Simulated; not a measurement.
# InCa, PBE: a self-consistent calculation at fixed positions

Program: an electronic-structure code (development build), plane waves with its own PAW datasets. The cell is a crystal's, with a point defect. It was generated, and needn't be a real material.

## Input

Lengths are in Å, energies in eV and positions fractional. Keys for the starting density, mixing and convergence are left out.

```yaml
crystal:
  lattice:
    - [-0.011425, 2.673426, 2.701902]
    - [2.646363, 0.006092, 2.684386]
    - [2.658686, 2.668232, -0.006231]
  atoms:
    - { symbol: In, position: [0.511658, 0.491331, 0.498058] }
    - { symbol: Ca, position: [0.005721, 0.995634, 0.995469] }
kpoints:
  mp_grid: { grid: [6, 6, 6], shift: [0.0, 0.0, 0.0] }
magnetization:
  spin_polarized: false
scf:
  occupations: { method: fermi_dirac, width: 0.0353 }
  lower_state_search: "off"
hamiltonian:
  pseudopotentials: { kind: paw }
  xc: pbe
basis:
  ecutwfc: 420
```

## Result

- Free energy: -7412.1385 eV per cell, -3706.0692 eV per atom (its zero depends on the PAW datasets)
- Energy extrapolated to zero smearing: -7412.1352 eV per cell
- Valence electrons: 23
- k-points at the start of the run: 112
- Spin: not polarised

Electrons near each atom are the smooth valence density's integral over a sphere (radii in Å: In 1.40, Ca 1.40). The spheres may overlap, only waves up to 11 Å⁻¹ are summed, and the values aren't ionic charges.

| Atom | Electrons |
|---|---|
| In 1 | 11.84 |
| Ca 2 | 9.04 |

Long-wave Fourier components of the smooth valence density, as its integral over the cell times exp(-iG·r), in electrons:

| h k l | d, Å | Re | Im |
|---|---|---|---|
| 1 0 0 | 3.101 | -1.92 | 0.36 |
| 0 0 1 | 3.093 | -1.94 | 0.07 |
| 1 1 1 | 3.083 | -1.93 | 0.17 |
| 0 1 0 | 3.074 | -1.92 | -0.26 |
| 1 1 0 | 2.696 | 11.8 | -0.17 |
| 1 0 1 | 2.668 | 11.7 | -0.45 |
| 0 1 1 | 2.658 | 11.7 | 0.72 |
| 1 0 -1 | 1.901 | 7.68 | -0.59 |
| 2 1 1 | 1.900 | 7.68 | -0.40 |
| 0 1 -1 | 1.892 | 7.65 | 0.18 |
| 1 2 1 | 1.885 | 7.59 | 0.36 |
| 1 1 2 | 1.883 | 7.59 | 0.18 |
| 1 -1 0 | 1.883 | 7.55 | -0.76 |
| 2 1 0 | 1.628 | -0.82 | 0.20 |

This state isn't known to be the ground state.
